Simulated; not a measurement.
# PdCoO2C, PBEsol +U with spin-orbit coupling: a self-consistent calculation at fixed positions

Program: an electronic-structure code (development build), plane waves with its own PAW datasets. The cell is a crystal's, with a point defect. It was generated, and needn't be a real material.

## Input

Lengths are in Å, energies in eV and positions fractional. Keys for the starting density, mixing and convergence are left out.

```yaml
crystal:
  lattice:
    - [1.519531, 2.649978, 0.000108]
    - [-1.527095, 2.654345, -0.004634]
    - [0.012455, -1.773581, 6.349302]
  atoms:
    - { symbol: Pd, position: [0.003653, 0.982263, 0.986324], spin: 1, spin_axis: [0.00189, -0.26904, 0.96313] }
    - { symbol: Co, position: [0.498231, 0.525127, 0.481787], spin: -3, spin_axis: [0.00189, -0.26904, 0.96313] }
    - { symbol: O, position: [0.132063, 0.090867, 0.32809] }
    - { symbol: O, position: [0.900537, 0.857619, 0.649691] }
    - { symbol: C, position: [0.177014, 0.247487, 0.741634] }
kpoints:
  mp_grid: { grid: [7, 7, 3], shift: [0.0, 0.0, 0.5] }
magnetization:
  noncollinear: true
  spin_orbit: true
scf:
  occupations: { method: fermi_dirac }
hamiltonian:
  pseudopotentials: { kind: paw_fr }
  xc: pbesol
  hubbard:
    projectors: all-electron-ortho-atomic
    sites:
      - { species: Co, l: d, u_eff: 1.8 }
      - { species: Pd, l: d, u_eff: 1.01 }
basis:
  ecutwfc: 420
```

## Result

- Free energy: -13360.2896 eV per cell, -2672.0579 eV per atom (its zero depends on the PAW datasets)
- Energy extrapolated to zero smearing: -13360.2531 eV per cell
- Valence electrons: 51
- k-points at the start of the run: 147
- Spin: spinor wavefunctions
- Total spin moment of the cell: about (0.2, -0.6, -0.9) μB

Electrons near each atom are the smooth valence density's integral over a sphere (radii in Å: Pd 1.40, Co 1.39, O 0.95, C 1.06). The spheres may overlap, only waves up to 11 Å⁻¹ are summed, and the values aren't ionic charges. The spin moments are the program's own, under a smooth weight round each atom that overlaps its neighbours', so an atom can show some of a neighbour's spin and they needn't add up to the total.

| Atom | Electrons | Spin moment (x, y, z), μB |
|---|---|---|
| Pd 1 | 17.27 | -0.03, 0.07, 0.10 |
| Co 2 | 17.23 | 0.25, -0.71, -1.00 |
| O 3 | 5.58 | 0.01, -0.03, -0.04 |
| O 4 | 5.68 | 0.01, -0.03, -0.05 |
| C 5 | 3.47 | 0.00, -0.01, -0.02 |

Eigenvalues of the Hubbard occupation matrices (spin and orbital together):

- Pd 1 4d: 0.76 0.83 0.87 0.89 0.91 0.92 0.96 0.97 0.97 0.97
- Co 2 3d: 0.22 0.24 0.72 0.82 0.84 0.87 0.93 0.95 0.95 0.97

Long-wave Fourier components of the smooth valence density, as its integral over the cell times exp(-iG·r), in electrons:

| h k l | d, Å | Re | Im |
|---|---|---|---|
| 0 0 1 | 6.348 | -5.55 | 2.53 |
| 0 0 2 | 3.174 | 18.4 | 4.37 |
| 1 1 -1 | 2.627 | 4.50 | 4.69 |
| 0 1 0 | 2.619 | 4.53 | 2.07 |
| 1 0 0 | 2.614 | 5.17 | -2.64 |
| 1 1 0 | 2.554 | 20.5 | -1.59 |
| 0 1 -1 | 2.551 | 20.6 | -2.61 |
| 1 0 -1 | 2.542 | 20.9 | -3.06 |
| 1 1 -2 | 2.319 | 13.8 | -3.68 |
| 1 0 1 | 2.310 | 14.2 | 2.78 |
| 0 1 1 | 2.309 | 14.4 | -0.17 |
| 0 1 -2 | 2.176 | -7.15 | 4.48 |
| 1 1 1 | 2.175 | -7.25 | -0.07 |
| 1 0 -2 | 2.167 | -8.10 | 3.15 |

This state isn't known to be the ground state.
